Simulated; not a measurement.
# AuCrS2, a composed functional: a self-consistent calculation at fixed positions

Program: an electronic-structure code (development build), plane waves with its own PAW datasets. The cell is a known structure type with other elements put in, then strained and with its atoms displaced. It was generated, and needn't be a real material.

## Input

Lengths are in Å, energies in eV and positions fractional. Keys for the starting density, mixing and convergence are left out.

```yaml
crystal:
  lattice:
    - [1.757465, 3.071551, 0.058156]
    - [-1.761518, 3.073891, 0.033015]
    - [-1.711127, 1.128084, 6.649042]
  atoms:
    - { symbol: Au, position: [0.068283, 0.682538, 0.466672] }
    - { symbol: Cr, position: [0.966429, 0.030243, 0.976118], spin: 3.0 }
    - { symbol: S, position: [0.279313, 0.352439, 0.820367] }
    - { symbol: S, position: [0.696497, 0.510374, 0.237562] }
kpoints:
  mp_grid: { grid: [6, 6, 3], shift: [0, 0, 0] }
magnetization:
  spin_polarized: true
scf:
  occupations: { method: gaussian, width: 0.1811 }
hamiltonian:
  pseudopotentials: { kind: paw }
  xc: { exchange: pbe, correlation: pbe, exx: { coeff: 0.43 } }
basis:
  ecutwfc: 420
```

## Result

- Free energy: -18333.9980 eV per cell, -4583.4995 eV per atom (its zero depends on the PAW datasets)
- Energy extrapolated to zero smearing: -18333.9980 eV per cell
- Valence electrons: 45
- k-points at the start of the run: 56
- Spin: collinear
- Total spin moment of the cell: about 3.0 μB

Electrons near each atom are the smooth valence density's integral over a sphere (radii in Å: Au 1.40, Cr 1.40, S 1.32). The spheres may overlap, only waves up to 11 Å⁻¹ are summed, and the values aren't ionic charges. The spin moments are the program's own, from other spheres that don't overlap.

| Atom | Electrons | Spin moment, μB |
|---|---|---|
| Au 1 | 17.91 | -0.02 |
| Cr 2 | 13.41 | 2.68 |
| S 3 | 5.76 | -0.09 |
| S 4 | 5.45 | -0.11 |

Long-wave Fourier components of the smooth valence density, as its integral over the cell times exp(-iG·r), in electrons:

| h k l | d, Å | Re | Im |
|---|---|---|---|
| 0 0 1 | 6.644 | -1.67 | -2.16 |
| 0 0 2 | 3.322 | 16.1 | 9.97 |
| 1 0 0 | 3.029 | 18.5 | -3.12 |
| 1 1 0 | 3.022 | 8.21 | 11.4 |
| 0 1 1 | 3.021 | 17.5 | -9.62 |
| 1 1 1 | 2.961 | 6.56 | -11.5 |
| 0 1 0 | 2.919 | 0.25 | 6.84 |
| 1 0 -1 | 2.895 | -4.84 | 6.04 |
| 1 0 1 | 2.635 | 1.27 | 4.90 |
| 0 1 2 | 2.608 | 4.68 | 8.03 |
| 1 1 -1 | 2.580 | 8.68 | -8.87 |
| 1 1 2 | 2.470 | 2.76 | 11.2 |
| 0 1 -1 | 2.422 | 7.58 | -13.2 |
| 1 0 -2 | 2.391 | 13.1 | -8.01 |

This state isn't known to be the ground state.
